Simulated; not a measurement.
# CoFe, a composed functional: a self-consistent calculation at fixed positions

Program: an electronic-structure code (development build), plane waves with its own PAW datasets. The cell is a known structure type with other elements put in, then strained and with its atoms displaced. It was generated, and needn't be a real material.

## Input

Lengths are in Å, energies in eV and positions fractional. Keys for the starting density, mixing and convergence are left out.

```yaml
crystal:
  lattice:
    - [2.584079, 0.04404, -0.075938]
    - [0.04404, 2.598393, 0.01346]
    - [-0.103723, 0.018384, 3.484584]
  atoms:
    - { symbol: Co, position: [0.007777, 0.008187, 0.996426], spin: 3.0 }
    - { symbol: Fe, position: [0.506524, 0.498919, 0.500891], spin: -4.0 }
kpoints:
  mp_grid: { grid: [4, 4, 3], shift: [0, 0, 0] }
magnetization:
  spin_polarized: true
scf:
  occupations: { method: fermi_dirac }
hamiltonian:
  pseudopotentials: { kind: paw }
  xc:
    exchange: pbe
    correlation: pbe
    exx: { coeff: 0.109, omega: 0.16 }
basis:
  ecutwfc: 420
```

## Result

The hybrid ran on the mesh above. Its free energy and density were then corrected to a 7×7×5 mesh, by adding the change that a PBE run showed between the two meshes.

- Free energy: -9604.8863 eV per cell, -4802.4432 eV per atom (its zero depends on the PAW datasets)
- Valence electrons: 33
- k-points at the start of the run: 26
- Spin: collinear
- Total spin moment of the cell: about -4.8 μB

Electrons near each atom are the smooth valence density's integral over a sphere (radii in Å: Co 1.39, Fe 1.40). The spheres may overlap, only waves up to 11 Å⁻¹ are summed, and the values aren't ionic charges. The spin moments are the program's own, from other spheres that don't overlap.

| Atom | Electrons | Spin moment, μB |
|---|---|---|
| Co 1 | 16.92 | -1.88 |
| Fe 2 | 15.89 | -2.88 |

Long-wave Fourier components of the smooth valence density, as its integral over the cell times exp(-iG·r), in electrons:

| h k l | d, Å | Re | Im |
|---|---|---|---|
| 0 0 1 | 3.480 | 1.16 | 0.37 |
| 0 1 0 | 2.597 | 1.18 | -0.67 |
| 1 0 0 | 2.579 | 1.19 | -0.14 |
| 1 0 -1 | 2.134 | 18.9 | -1.03 |
| 0 1 1 | 2.093 | 18.6 | -0.28 |
| 0 1 -1 | 2.070 | 18.4 | -0.62 |
| 1 0 1 | 2.016 | 18.0 | -0.64 |
| 1 1 0 | 1.863 | 16.7 | -1.16 |
| 1 -1 0 | 1.800 | 16.1 | -0.33 |
| 0 0 2 | 1.740 | 15.5 | 0.29 |
| 1 1 -1 | 1.666 | 1.09 | -0.78 |
| 1 -1 -1 | 1.632 | 1.16 | 0.13 |
| 1 1 1 | 1.619 | 1.10 | -0.34 |
| 1 -1 1 | 1.567 | 1.14 | 0.52 |

This state isn't known to be the ground state.
